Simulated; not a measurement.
# Se6Zr2, PBE: a self-consistent calculation at fixed positions

Program: an electronic-structure code (development build), plane waves with its own PAW datasets. The cell is strained, with displaced atoms. It was generated, and needn't be a real material.

## Input

Lengths are in Å, energies in eV and positions fractional. Keys for the starting density, mixing and convergence are left out.

```yaml
crystal:
  lattice:
    - [5.437363, 0.048386, 0.076052]
    - [0.033718, 3.75453, 0.00925]
    - [-1.108, 0.011955, 9.51441]
  atoms:
    - { symbol: Se, position: [0.884225, 0.748808, 0.164209] }
    - { symbol: Se, position: [0.110168, 0.246962, 0.831385] }
    - { symbol: Se, position: [0.448052, 0.74083, 0.174602] }
    - { symbol: Se, position: [0.547833, 0.255329, 0.821114] }
    - { symbol: Zr, position: [0.717455, 0.236554, 0.347292] }
    - { symbol: Zr, position: [0.296163, 0.737917, 0.658826] }
    - { symbol: Se, position: [0.781209, 0.767557, 0.553208] }
    - { symbol: Se, position: [0.239658, 0.246173, 0.44684] }
kpoints:
  mp_grid: { grid: [4, 5, 2], shift: [0.0, 0.0, 0.0] }
magnetization:
  spin_polarized: false
scf:
  occupations: { method: fermi_dirac }
  lower_state_search: "off"
hamiltonian:
  pseudopotentials: { kind: paw }
  xc: pbe
basis:
  ecutwfc: 420
```

## Result

- Free energy: -41190.5140 eV per cell, -5148.8142 eV per atom (its zero depends on the PAW datasets)
- Energy extrapolated to zero smearing: -41190.4934 eV per cell
- Valence electrons: 120
- k-points at the start of the run: 22
- Spin: not polarised

Electrons near each atom are the smooth valence density's integral over a sphere (radii in Å: Se 1.40, Zr 1.40). The spheres may overlap, only waves up to 11 Å⁻¹ are summed, and the values aren't ionic charges.

| Atom | Electrons |
|---|---|
| Se 1 | 15.03 |
| Se 2 | 15.03 |
| Se 3 | 15.00 |
| Se 4 | 15.06 |
| Zr 5 | 9.95 |
| Zr 6 | 9.99 |
| Se 7 | 15.13 |
| Se 8 | 15.11 |

Long-wave Fourier components of the smooth valence density, as its integral over the cell times exp(-iG·r), in electrons:

| h k l | d, Å | Re | Im |
|---|---|---|---|
| 0 0 1 | 9.529 | -12.3 | 0.63 |
| 1 0 0 | 5.409 | -6.28 | -0.04 |
| 1 0 -1 | 4.924 | -15.3 | -0.09 |
| 0 0 2 | 4.764 | -14.9 | -0.57 |
| 1 0 1 | 4.511 | 10.4 | 0.12 |
| 1 0 -2 | 3.771 | -1.07 | 0.72 |
| 0 1 0 | 3.754 | 0.75 | -0.09 |
| 0 1 1 | 3.498 | 20.5 | 0.77 |
| 0 1 -1 | 3.487 | -24.5 | 0.91 |
| 1 0 2 | 3.407 | 18.3 | 0.28 |
| 0 0 3 | 3.176 | -44.2 | -2.52 |
| 1 1 0 | 3.111 | -16.6 | 2.60 |
| 1 -1 0 | 3.058 | 19.2 | 1.00 |
| 1 1 -1 | 3.006 | 13.0 | -2.98 |

This state isn't known to be the ground state.
